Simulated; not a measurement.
# AsCd, a composed functional: a self-consistent calculation at fixed positions

Program: an electronic-structure code (development build), plane waves with its own PAW datasets. The cell is a known structure type with other elements put in, at an estimated volume, with no exact symmetry. It was generated, and needn't be a real material.

## Input

Lengths are in Å, energies in eV and positions fractional. Keys for the starting density, mixing and convergence are left out.

```yaml
crystal:
  lattice:
    - [-0.05290506, 2.61475635, 2.81398471]
    - [2.67839093, -0.02389267, 2.78497232]
    - [2.69956087, 2.60691292, -0.04506162]
  atoms:
    - { symbol: As, position: [0.564065, 0.457476, 0.471924] }
    - { symbol: Cd, position: [0.047414, 0.976812, 0.992805] }
kpoints:
  mp_grid: { grid: [6, 6, 6], shift: [0.0, 0.0, 0.0] }
magnetization:
  spin_polarized: false
scf:
  occupations: { method: tetrahedron }
  lower_state_search: "off"
hamiltonian:
  pseudopotentials: { kind: paw }
  xc: { exchange: b88, correlation: lda }
basis:
  ecutwfc: 420
```

## Result

- Free energy: -13230.8449 eV per cell, -6615.4224 eV per atom (its zero depends on the PAW datasets)
- Valence electrons: 35
- k-points at the start of the run: 112
- Spin: not polarised

Electrons near each atom are the smooth valence density's integral over a sphere (radii in Å: As 1.40, Cd 1.40). The spheres may overlap, only waves up to 11 Å⁻¹ are summed, and the values aren't ionic charges.

| Atom | Electrons |
|---|---|
| As 1 | 14.15 |
| Cd 2 | 18.90 |

Long-wave Fourier components of the smooth valence density, as its integral over the cell times exp(-iG·r), in electrons:

| h k l | d, Å | Re | Im |
|---|---|---|---|
| 1 0 0 | 3.170 | 3.71 | 0.01 |
| 0 0 1 | 3.157 | 3.63 | -1.21 |
| 0 1 0 | 3.128 | 3.69 | -0.73 |
| 1 1 1 | 3.091 | 3.36 | -1.90 |
| 1 1 0 | 2.821 | 22.3 | -3.26 |
| 0 1 1 | 2.715 | 20.8 | 6.40 |
| 1 0 1 | 2.623 | 20.7 | -5.10 |
| 1 0 -1 | 1.983 | 14.5 | -6.94 |
| 1 2 1 | 1.930 | 15.4 | 2.43 |
| 0 1 -1 | 1.927 | 15.6 | 1.51 |
| 2 1 1 | 1.915 | 14.4 | -5.86 |
| 1 -1 0 | 1.898 | 13.1 | -7.89 |
| 1 1 2 | 1.875 | 15.0 | 0.91 |
| 1 1 -1 | 1.697 | 1.53 | 0.40 |

This state isn't known to be the ground state.
